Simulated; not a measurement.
# Ti2Cd2Cu8, r2SCAN: a self-consistent calculation at fixed positions

Program: an electronic-structure code (development build), plane waves with its own PAW datasets. The cell is disordered. It was generated, and needn't be a real material.

## Input

Lengths are in Å, energies in eV and positions fractional. Keys for the starting density, mixing and convergence are left out.

```yaml
crystal:
  lattice:
    - [4.969135, -1.317754, -0.73764]
    - [-0.172598, 6.904593, 0.077526]
    - [0.123937, 0.376066, 5.966046]
  atoms:
    - { symbol: Ti, position: [0.895932, 0.284649, 0.487278] }
    - { symbol: Ti, position: [0.958095, 0.993052, 0.194374] }
    - { symbol: Cd, position: [0.89657, 0.422945, 0.035015] }
    - { symbol: Cd, position: [0.617321, 0.053354, 0.81695] }
    - { symbol: Cu, position: [0.37894, 0.254035, 0.455615] }
    - { symbol: Cu, position: [0.580916, 0.589824, 0.230056] }
    - { symbol: Cu, position: [0.384536, 0.253221, 0.035145] }
    - { symbol: Cu, position: [0.08673, 0.673959, 0.406621] }
    - { symbol: Cu, position: [0.275852, 0.527461, 0.770377] }
    - { symbol: Cu, position: [0.518499, 0.940862, 0.402837] }
    - { symbol: Cu, position: [0.271111, 0.79156, 0.036716] }
    - { symbol: Cu, position: [0.100986, 0.006459, 0.725499] }
kpoints:
  mp_grid: { grid: [4, 3, 3], shift: [0.0, 0.0, 0.0] }
magnetization:
  spin_polarized: false
scf:
  occupations: { method: fermi_dirac }
  lower_state_search: "off"
hamiltonian:
  pseudopotentials: { kind: paw }
  xc: r2scan
basis:
  ecutwfc: 500
```

## Result

- Free energy: -74590.2805 eV per cell, -6215.8567 eV per atom (its zero depends on the PAW datasets)
- Energy extrapolated to zero smearing: -74590.1393 eV per cell
- Valence electrons: 216
- k-points at the start of the run: 19
- Spin: not polarised

Electrons near each atom are the smooth valence density's integral over a sphere (radii in Å: Ti 1.40, Cd 1.40, Cu 1.40). The spheres may overlap, only waves up to 11 Å⁻¹ are summed, and the values aren't ionic charges.

| Atom | Electrons |
|---|---|
| Ti 1 | 10.83 |
| Ti 2 | 10.69 |
| Cd 3 | 18.84 |
| Cd 4 | 19.03 |
| Cu 5 | 18.60 |
| Cu 6 | 18.41 |
| Cu 7 | 18.57 |
| Cu 8 | 18.54 |
| Cu 9 | 18.39 |
| Cu 10 | 18.55 |
| Cu 11 | 18.65 |
| Cu 12 | 18.49 |

Long-wave Fourier components of the smooth valence density, as its integral over the cell times exp(-iG·r), in electrons:

| h k l | d, Å | Re | Im |
|---|---|---|---|
| 0 1 0 | 6.628 | 6.77 | -8.56 |
| 0 0 1 | 5.918 | 7.94 | -13.3 |
| 1 0 0 | 4.949 | -15.7 | -35.4 |
| 1 -1 0 | 4.614 | -21.7 | -7.04 |
| 0 1 1 | 4.498 | 5.46 | 16.8 |
| 0 1 -1 | 4.336 | -27.7 | -18.2 |
| 1 0 -1 | 4.049 | -17.2 | -10.9 |
| 1 -1 -1 | 3.914 | 12.3 | 2.91 |
| 1 0 1 | 3.587 | 13.4 | 9.98 |
| 1 1 0 | 3.531 | 2.27 | 15.0 |
| 1 -1 1 | 3.414 | -19.7 | -8.30 |
| 0 2 0 | 3.314 | 14.8 | -6.60 |
| 1 -2 0 | 3.184 | 11.0 | 21.3 |
| 1 1 -1 | 3.127 | 34.8 | -19.5 |

This state isn't known to be the ground state.
